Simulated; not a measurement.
# Mn2Se2, a composed functional: a self-consistent calculation at fixed positions

Program: an electronic-structure code (development build), plane waves with its own PAW datasets. The cell is a known structure type with other elements put in, at an estimated volume. It was generated, and needn't be a real material.

## Input

Lengths are in Å, energies in eV and positions fractional. Keys for the starting density, mixing and convergence are left out.

```yaml
crystal:
  lattice:
    - [1.84344626, 3.19293746, 0.0]
    - [-1.84344626, 3.19293746, 0.0]
    - [0.0, 0.0, 6.0397309]
  atoms:
    - { symbol: Mn, position: [0.0, 0.0, 0.0] }
    - { symbol: Mn, position: [0.0, 0.0, 0.5] }
    - { symbol: Se, position: [0.33333, 0.33334, 0.25] }
    - { symbol: Se, position: [0.66666, 0.66667, 0.75] }
kpoints:
  mp_grid: { grid: [6, 6, 3], shift: [0.0, 0.0, 0.0] }
magnetization:
  spin_polarized: false
scf:
  occupations: { method: fermi_dirac, width: 0.0125 }
  lower_state_search: "off"
hamiltonian:
  pseudopotentials: { kind: paw }
  xc: { exchange: b88, correlation: lda }
basis:
  ecutwfc: 420
```

## Result

- Free energy: -18900.3352 eV per cell, -4725.0838 eV per atom (its zero depends on the PAW datasets)
- Energy extrapolated to zero smearing: -18900.3312 eV per cell
- Valence electrons: 62
- k-points at the start of the run: 14
- Spin: not polarised

Electrons near each atom are the smooth valence density's integral over a sphere (radii in Å: Mn 1.40, Se 1.40). The spheres may overlap, only waves up to 11 Å⁻¹ are summed, and the values aren't ionic charges.

| Atom | Electrons |
|---|---|
| Mn 1 | 14.33 |
| Mn 2 | 14.33 |
| Se 3 | 15.17 |
| Se 4 | 15.17 |

Long-wave Fourier components of the smooth valence density, as its integral over the cell times exp(-iG·r), in electrons:

| h k l | d, Å | Re | Im |
|---|---|---|---|
| 0 1 0 | 3.193 | 10.3 | 0.00 |
| 1 0 0 | 3.193 | 10.3 | 0.00 |
| 1 1 0 | 3.193 | 10.3 | 0.00 |
| 0 0 2 | 3.020 | -0.91 | 0.00 |
| 0 1 1 | 2.823 | -18.1 | 0.00 |
| 0 1 -1 | 2.823 | 18.1 | 0.00 |
| 1 0 1 | 2.823 | -18.1 | 0.00 |
| 1 0 -1 | 2.823 | 18.1 | 0.00 |
| 1 1 1 | 2.823 | 18.1 | 0.00 |
| 1 1 -1 | 2.823 | -18.1 | 0.00 |
| 0 1 2 | 2.194 | 25.0 | 0.00 |
| 0 1 -2 | 2.194 | 25.0 | 0.00 |
| 1 0 2 | 2.194 | 25.0 | 0.00 |
| 1 0 -2 | 2.194 | 25.0 | 0.00 |

This state isn't known to be the ground state.
